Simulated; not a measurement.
# Os3Tb3Ga8, PBE: a self-consistent calculation at fixed positions

Program: an electronic-structure code (development build), plane waves with its own PAW datasets. The cell is a crystal's, with a point defect. It was generated, and needn't be a real material.

## Input

Lengths are in Å, energies in eV and positions fractional. Keys for the starting density, mixing and convergence are left out.

```yaml
crystal:
  lattice:
    - [6.139844, -0.058191, 0.00822]
    - [-0.058191, 6.308226, 0.041767]
    - [0.00822, 0.041767, 6.285127]
  atoms:
    - { symbol: Os, position: [0.018481, 0.526863, 0.502493] }
    - { symbol: Os, position: [0.501762, 0.964922, 0.492593] }
    - { symbol: Os, position: [0.511807, 0.51719, 0.011591] }
    - { symbol: Tb, position: [0.498106, 0.028481, 0.003857] }
    - { symbol: Tb, position: [0.968043, 0.50434, 0.986198] }
    - { symbol: Tb, position: [0.002845, 0.003945, 0.478495] }
    - { symbol: Ga, position: [0.987631, 0.99863, 0.023551] }
    - { symbol: Ga, position: [0.264724, 0.304438, 0.296042] }
    - { symbol: Ga, position: [0.727161, 0.309352, 0.300128] }
    - { symbol: Ga, position: [0.698675, 0.701901, 0.265241] }
    - { symbol: Ga, position: [0.288986, 0.707362, 0.253847] }
    - { symbol: Ga, position: [0.288657, 0.718358, 0.72318] }
    - { symbol: Ga, position: [0.728755, 0.738362, 0.710796] }
    - { symbol: Ga, position: [0.282802, 0.289312, 0.664713] }
kpoints:
  mp_grid: { grid: [3, 3, 3], shift: [0.0, 0.0, 0.0] }
magnetization:
  spin_polarized: false
scf:
  occupations: { method: fermi_dirac }
  lower_state_search: "off"
hamiltonian:
  pseudopotentials: { kind: paw }
  xc: pbe
basis:
  ecutwfc: 420
```

## Result

- Free energy: -94236.1587 eV per cell, -6731.1542 eV per atom (its zero depends on the PAW datasets)
- Energy extrapolated to zero smearing: -94235.0406 eV per cell
- Valence electrons: 209
- k-points at the start of the run: 14
- Spin: not polarised

Electrons near each atom are the smooth valence density's integral over a sphere (radii in Å: Os 1.40, Tb 1.40, Ga 1.40). The spheres may overlap, only waves up to 11 Å⁻¹ are summed, and the values aren't ionic charges.

| Atom | Electrons |
|---|---|
| Os 1 | 15.13 |
| Os 2 | 14.98 |
| Os 3 | 15.15 |
| Tb 4 | 17.00 |
| Tb 5 | 17.14 |
| Tb 6 | 17.11 |
| Ga 7 | 11.97 |
| Ga 8 | 12.54 |
| Ga 9 | 12.36 |
| Ga 10 | 12.74 |
| Ga 11 | 12.63 |
| Ga 12 | 12.47 |
| Ga 13 | 12.46 |
| Ga 14 | 12.36 |

Long-wave Fourier components of the smooth valence density, as its integral over the cell times exp(-iG·r), in electrons:

| h k l | d, Å | Re | Im |
|---|---|---|---|
| 0 1 0 | 6.307 | -6.83 | 16.5 |
| 0 0 1 | 6.285 | -4.94 | -17.2 |
| 1 0 0 | 6.139 | -2.15 | -8.23 |
| 0 1 1 | 4.482 | -22.3 | 3.55 |
| 1 -1 0 | 4.441 | -1.07 | 5.82 |
| 0 1 -1 | 4.423 | -1.25 | -2.48 |
| 1 0 1 | 4.398 | -4.89 | 11.8 |
| 1 0 -1 | 4.385 | -21.8 | 7.31 |
| 1 1 0 | 4.359 | -21.9 | -3.09 |
| 1 -1 -1 | 3.639 | -2.01 | -9.44 |
| 1 -1 1 | 3.614 | -5.74 | -4.36 |
| 1 1 1 | 3.600 | 2.40 | -17.3 |
| 1 1 -1 | 3.563 | 12.4 | 11.2 |
| 0 2 0 | 3.154 | 15.9 | -4.87 |

This state isn't known to be the ground state.
